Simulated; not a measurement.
# Ni4Ho4, PBE: a self-consistent calculation at fixed positions

Program: an electronic-structure code (development build), plane waves with its own PAW datasets. The cell is strained, with displaced atoms. It was generated, and needn't be a real material.

## Input

Lengths are in Å, energies in eV and positions fractional. Keys for the starting density, mixing and convergence are left out.

```yaml
crystal:
  lattice:
    - [6.994179, -0.08066, 0.009796]
    - [-0.047637, 4.148976, -0.110935]
    - [0.007588, -0.145502, 5.586396]
  atoms:
    - { symbol: Ni, position: [0.041292, 0.200142, 0.618547] }
    - { symbol: Ni, position: [0.467833, 0.73992, 0.095578] }
    - { symbol: Ni, position: [0.534126, 0.185857, 0.876577] }
    - { symbol: Ni, position: [0.960897, 0.744149, 0.379195] }
    - { symbol: Ho, position: [0.164891, 0.280502, 0.13165] }
    - { symbol: Ho, position: [0.292867, 0.761745, 0.649167] }
    - { symbol: Ho, position: [0.69298, 0.264521, 0.3637] }
    - { symbol: Ho, position: [0.820064, 0.801133, 0.840551] }
kpoints:
  mp_grid: { grid: [3, 4, 3], shift: [0.0, 0.0, 0.0] }
magnetization:
  spin_polarized: false
scf:
  occupations: { method: fermi_dirac }
  lower_state_search: "off"
hamiltonian:
  pseudopotentials: { kind: paw }
  xc: pbe
basis:
  ecutwfc: 420
```

## Result

- Free energy: -68628.6633 eV per cell, -8578.5829 eV per atom (its zero depends on the PAW datasets)
- Energy extrapolated to zero smearing: -68627.2586 eV per cell
- Valence electrons: 156
- k-points at the start of the run: 19
- Spin: not polarised

Electrons near each atom are the smooth valence density's integral over a sphere (radii in Å: Ni 1.38, Ho 1.40). The spheres may overlap, only waves up to 11 Å⁻¹ are summed, and the values aren't ionic charges.

| Atom | Electrons |
|---|---|
| Ni 1 | 17.77 |
| Ni 2 | 17.59 |
| Ni 3 | 17.66 |
| Ni 4 | 17.72 |
| Ho 5 | 19.01 |
| Ho 6 | 19.07 |
| Ho 7 | 18.98 |
| Ho 8 | 19.11 |

Long-wave Fourier components of the smooth valence density, as its integral over the cell times exp(-iG·r), in electrons:

| h k l | d, Å | Re | Im |
|---|---|---|---|
| 1 0 0 | 6.993 | 5.74 | 0.30 |
| 0 0 1 | 5.580 | 0.73 | 4.92 |
| 1 0 1 | 4.366 | -27.1 | -3.98 |
| 1 0 -1 | 4.358 | -32.5 | -0.65 |
| 0 1 0 | 4.144 | 11.1 | 1.47 |
| 1 -1 0 | 3.601 | -1.69 | 5.18 |
| 1 1 0 | 3.530 | 1.39 | 3.90 |
| 2 0 0 | 3.496 | 11.5 | -4.40 |
| 0 1 -1 | 3.414 | 9.83 | -15.1 |
| 0 1 1 | 3.246 | -6.82 | 16.1 |
| 1 -1 1 | 3.092 | 15.6 | 13.3 |
| 1 1 -1 | 3.044 | -23.6 | 0.66 |
| 2 0 1 | 2.965 | -7.53 | -2.77 |
| 1 -1 -1 | 2.963 | 15.4 | 10.9 |

This state isn't known to be the ground state.
